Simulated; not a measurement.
# Mn2C2O6, r2SCAN: a self-consistent calculation at fixed positions

Program: an electronic-structure code (development build), plane waves with its own PAW datasets. The cell is a slab in vacuum. It was generated, and needn't be a real material.

## Input

Lengths are in Å, energies in eV and positions fractional. Keys for the starting density, mixing and convergence are left out.

```yaml
crystal:
  lattice:
    - [7.487606, 0.0, 0.0]
    - [1.561739, -5.606206, 0.0]
    - [0.0, 0.0, 18.95300774]
  atoms:
    - { symbol: Mn, position: [0.949712, 0.914612, 0.45684357] }
    - { symbol: Mn, position: [0.425367, 0.934043, 0.45509709] }
    - { symbol: C, position: [0.207051, 0.414063, 0.45250343] }
    - { symbol: C, position: [0.681173, 0.450816, 0.44847763] }
    - { symbol: O, position: [0.307651, 0.302903, 0.49100961] }
    - { symbol: O, position: [0.060387, 0.564323, 0.48888285] }
    - { symbol: O, position: [0.69085, 0.906267, 0.50470086] }
    - { symbol: O, position: [0.035605, 0.070849, 0.5433297] }
    - { symbol: O, position: [0.312237, 0.814554, 0.55152237] }
    - { symbol: O, position: [0.677312, 0.438554, 0.51617413] }
kpoints:
  mp_grid: { grid: [3, 3, 1], shift: [0.5, 0.5, 0.0] }
magnetization:
  spin_polarized: false
scf:
  occupations: { method: fermi_dirac }
  lower_state_search: "off"
hamiltonian:
  pseudopotentials: { kind: paw }
  xc: r2scan
efield:
  axis: 3
  dipole_correction: true
basis:
  ecutwfc: 500
```

## Result

- Free energy: -11696.7745 eV per cell, -1169.6775 eV per atom (its zero depends on the PAW datasets)
- Energy extrapolated to zero smearing: -11696.5675 eV per cell
- Valence electrons: 74
- k-points at the start of the run: 5
- Spin: not polarised

Electrons near each atom are the smooth valence density's integral over a sphere (radii in Å: Mn 1.40, C 1.06, O 0.95). The spheres may overlap, only waves up to 11 Å⁻¹ are summed, and the values aren't ionic charges.

| Atom | Electrons |
|---|---|
| Mn 1 | 13.99 |
| Mn 2 | 13.82 |
| C 3 | 5.43 |
| C 4 | 3.98 |
| O 5 | 6.11 |
| O 6 | 5.70 |
| O 7 | 5.35 |
| O 8 | 5.23 |
| O 9 | 5.20 |
| O 10 | 5.68 |

Long-wave Fourier components of the smooth valence density, as the integral over the cell of the density times exp(-iG·r), in electrons:

| h k l | d, Å | Re | Im |
|---|---|---|---|
| 0 0 1 | 18.953 | -71.1 | -6.69 |
| 0 0 2 | 9.476 | 63.0 | 12.3 |
| 1 0 0 | 7.213 | 2.40 | -5.70 |
| 1 0 1 | 6.741 | -2.01 | 5.58 |
| 1 0 -1 | 6.741 | -2.65 | 4.91 |
| 0 0 3 | 6.318 | -51.1 | -16.2 |
| 1 0 2 | 5.739 | 1.63 | -4.56 |
| 1 0 -2 | 5.739 | 2.62 | -3.40 |
| 0 1 0 | 5.606 | 17.0 | 9.94 |
| 0 1 1 | 5.376 | -14.7 | -11.6 |
| 0 1 -1 | 5.376 | -17.4 | -7.21 |
| 1 1 0 | 5.146 | -0.42 | -0.74 |
| 1 1 1 | 4.966 | 3.30 | 3.41 |
| 1 1 -1 | 4.966 | -1.75 | -2.76 |

This state isn't known to be the ground state. Spin polarisation was switched off, and a magnetic state may lie much lower.
